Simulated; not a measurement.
# Cs2PdCl4, r2SCAN: a self-consistent calculation at fixed positions

Program: an electronic-structure code (development build), plane waves with its own PAW datasets. The cell is strained, with displaced atoms. It was generated, and needn't be a real material.

## Input

Lengths are in Å, energies in eV and positions fractional. Keys for the starting density, mixing and convergence are left out.

```yaml
crystal:
  lattice:
    - [7.226077, 0.024075, -0.002035]
    - [0.024075, 7.230695, 0.006107]
    - [-0.001284, 0.003854, 4.553264]
  atoms:
    - { symbol: Cs, position: [0.998515, 0.500742, 0.501299] }
    - { symbol: Cs, position: [0.504795, 0.003222, 0.495586] }
    - { symbol: Pd, position: [0.007134, 0.001895, 0.997847] }
    - { symbol: Cl, position: [0.210938, 0.224191, 0.999912] }
    - { symbol: Cl, position: [0.779114, 0.219033, 0.000823] }
    - { symbol: Cl, position: [0.769614, 0.777221, 0.004174] }
    - { symbol: Cl, position: [0.218548, 0.778771, 0.993367] }
kpoints:
  mp_grid: { grid: [3, 3, 4], shift: [0.0, 0.5, 0.5] }
magnetization:
  spin_polarized: false
scf:
  occupations: { method: fermi_dirac, width: 0.0289 }
  lower_state_search: "off"
hamiltonian:
  pseudopotentials: { kind: paw }
  xc: r2scan
basis:
  ecutwfc: 500
```

## Result

- Free energy: -22702.9233 eV per cell, -3243.2748 eV per atom (its zero depends on the PAW datasets)
- Energy extrapolated to zero smearing: -22702.9233 eV per cell
- Valence electrons: 64
- k-points at the start of the run: 18
- Spin: not polarised

Electrons near each atom are the smooth valence density's integral over a sphere (radii in Å: Cs 1.40, Pd 1.40, Cl 1.28). The spheres may overlap, only waves up to 11 Å⁻¹ are summed, and the values aren't ionic charges.

| Atom | Electrons |
|---|---|
| Cs 1 | 6.70 |
| Cs 2 | 6.70 |
| Pd 3 | 17.59 |
| Cl 4 | 6.35 |
| Cl 5 | 6.30 |
| Cl 6 | 6.25 |
| Cl 7 | 6.33 |

Long-wave Fourier components of the smooth valence density, as the integral over the cell of the density times exp(-iG·r), in electrons:

| h k l | d, Å | Re | Im |
|---|---|---|---|
| 0 1 0 | 7.231 | 21.0 | -0.28 |
| 1 0 0 | 7.226 | 21.2 | -0.27 |
| 1 1 0 | 5.128 | 3.98 | -1.05 |
| 1 -1 0 | 5.094 | 4.08 | 0.19 |
| 0 0 1 | 4.553 | 25.0 | 0.15 |
| 0 1 1 | 3.856 | 16.7 | -0.05 |
| 1 0 -1 | 3.853 | 16.6 | -1.00 |
| 1 0 1 | 3.851 | 17.3 | -0.28 |
| 0 1 -1 | 3.850 | 16.9 | -0.11 |
| 0 2 0 | 3.615 | 4.80 | -0.57 |
| 2 0 0 | 3.613 | 4.93 | -2.48 |
| 1 1 1 | 3.406 | 20.6 | -0.72 |
| 1 1 -1 | 3.404 | 20.5 | -1.72 |
| 1 -1 -1 | 3.397 | 20.5 | 0.13 |

This state isn't known to be the ground state.
